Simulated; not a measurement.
# Zr2Os2, a composed functional: a self-consistent calculation at fixed positions

Program: an electronic-structure code (development build), plane waves with its own PAW datasets. The cell is strained, with displaced atoms. It was generated, and needn't be a real material.

## Input

Lengths are in Å, energies in eV and positions fractional. Keys for the starting density, mixing and convergence are left out.

```yaml
crystal:
  lattice:
    - [3.247012, -0.09985, -3.155382]
    - [-0.054487, 3.235464, 0.045362]
    - [3.389972, -0.009125, 3.298342]
  atoms:
    - { symbol: Zr, position: [0.973331, 0.466401, 0.449156] }
    - { symbol: Zr, position: [0.522796, 0.506627, 0.987999] }
    - { symbol: Os, position: [0.028501, 0.046066, 0.00284] }
    - { symbol: Os, position: [0.486355, 0.00127, 0.508064] }
kpoints:
  mp_grid: { grid: [4, 6, 4], shift: [0.5, 0.5, 0.5] }
magnetization:
  spin_polarized: false
scf:
  occupations: { method: gaussian, width: 0.0625 }
  lower_state_search: "off"
hamiltonian:
  pseudopotentials: { kind: paw }
  xc: { exchange: { b88: 0.49, slater: 0.51 }, correlation: pbe }
basis:
  ecutwfc: 420
```

## Result

- Free energy: -30674.5665 eV per cell, -7668.6416 eV per atom (its zero depends on the PAW datasets)
- Energy extrapolated to zero smearing: -30674.5637 eV per cell
- Valence electrons: 56
- k-points at the start of the run: 48
- Spin: not polarised

Electrons near each atom are the smooth valence density's integral over a sphere (radii in Å: Zr 1.40, Os 1.40). The spheres may overlap, only waves up to 11 Å⁻¹ are summed, and the values aren't ionic charges.

| Atom | Electrons |
|---|---|
| Zr 1 | 10.41 |
| Zr 2 | 10.33 |
| Os 3 | 14.98 |
| Os 4 | 14.90 |

Long-wave Fourier components of the smooth valence density, as its integral over the cell times exp(-iG·r), in electrons:

| h k l | d, Å | Re | Im |
|---|---|---|---|
| 0 0 1 | 4.728 | 0.43 | -1.70 |
| 1 0 0 | 4.523 | -0.18 | -0.61 |
| 1 0 1 | 3.315 | 7.37 | -4.34 |
| 0 1 0 | 3.233 | 6.34 | -4.02 |
| 1 0 -1 | 3.224 | 6.69 | 2.16 |
| 1 -1 0 | 2.686 | -0.05 | -0.12 |
| 0 1 -1 | 2.672 | -0.24 | -2.44 |
| 0 1 1 | 2.665 | -1.07 | 0.45 |
| 1 1 0 | 2.577 | -0.55 | -6.70 |
| 0 0 2 | 2.364 | 21.0 | 2.22 |
| 1 -1 1 | 2.355 | 21.6 | 1.94 |
| 1 -1 -1 | 2.317 | 20.8 | -0.39 |
| 1 1 1 | 2.276 | 18.8 | -0.69 |
| 2 0 0 | 2.261 | 19.5 | -0.96 |

This state isn't known to be the ground state.
